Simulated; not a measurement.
# Ti4C2S2, r2SCAN: a self-consistent calculation at fixed positions

Program: an electronic-structure code (development build), plane waves with its own PAW datasets. The cell is a slab in vacuum. It was generated, and needn't be a real material.

## Input

Lengths are in Å, energies in eV and positions fractional. Keys for the starting density, mixing and convergence are left out.

```yaml
crystal:
  lattice:
    - [3.297903, 0.0, 0.0]
    - [1.654969, 2.8229, 0.0]
    - [0.0, 0.0, 26.20210561]
  atoms:
    - { symbol: Ti, position: [0.263589, 0.3666, 0.46723984] }
    - { symbol: Ti, position: [0.418817, 0.969279, 0.67559859] }
    - { symbol: Ti, position: [0.192321, 0.515131, 0.59699464] }
    - { symbol: Ti, position: [0.605031, 0.786288, 0.38951433] }
    - { symbol: C, position: [0.812176, 0.127465, 0.42707694] }
    - { symbol: C, position: [0.900724, 0.105615, 0.62972621] }
    - { symbol: S, position: [0.625579, 0.734158, 0.52950516] }
    - { symbol: S, position: [0.321847, 0.418617, 0.32440141] }
kpoints:
  mp_grid: { grid: [6, 6, 1], shift: [0.0, 0.5, 0.0] }
magnetization:
  spin_polarized: false
scf:
  occupations: { method: fermi_dirac, width: 0.0362 }
  lower_state_search: "off"
hamiltonian:
  pseudopotentials: { kind: paw }
  xc: r2scan
efield:
  axis: 3
  dipole_correction: true
basis:
  ecutwfc: 500
```

## Result

- Free energy: -12337.5023 eV per cell, -1542.1878 eV per atom (its zero depends on the PAW datasets)
- Energy extrapolated to zero smearing: -12337.4870 eV per cell
- Valence electrons: 68
- k-points at the start of the run: 18
- Spin: not polarised

Electrons near each atom are the smooth valence density's integral over a sphere (radii in Å: Ti 1.40, C 1.06, S 1.32). The spheres may overlap, only waves up to 11 Å⁻¹ are summed, and the values aren't ionic charges.

| Atom | Electrons |
|---|---|
| Ti 1 | 11.48 |
| Ti 2 | 11.07 |
| Ti 3 | 11.54 |
| Ti 4 | 11.49 |
| C 5 | 4.14 |
| C 6 | 4.09 |
| S 7 | 5.62 |
| S 8 | 5.21 |

Long-wave Fourier components of the smooth valence density, as the integral over the cell of the density times exp(-iG·r), in electrons:

| h k l | d, Å | Re | Im |
|---|---|---|---|
| 0 0 1 | 26.202 | -50.7 | 4.30 |
| 0 0 2 | 13.101 | 13.9 | -2.44 |
| 0 0 3 | 8.734 | 13.1 | -4.68 |
| 0 0 4 | 6.551 | -16.2 | 10.4 |
| 0 0 5 | 5.240 | 5.33 | -9.82 |
| 0 0 6 | 4.367 | 2.25 | 4.54 |
| 0 0 7 | 3.743 | -0.96 | -0.73 |
| 0 0 8 | 3.275 | -1.79 | 2.42 |
| 0 0 9 | 2.911 | -1.11 | -7.30 |
| 1 1 0 | 2.850 | -14.5 | 4.34 |
| 1 0 0 | 2.845 | -9.61 | -9.49 |
| 1 1 1 | 2.834 | 12.0 | -5.81 |
| 1 1 -1 | 2.834 | 9.52 | -4.39 |
| 1 0 1 | 2.828 | 11.4 | 8.08 |

This state isn't known to be the ground state.
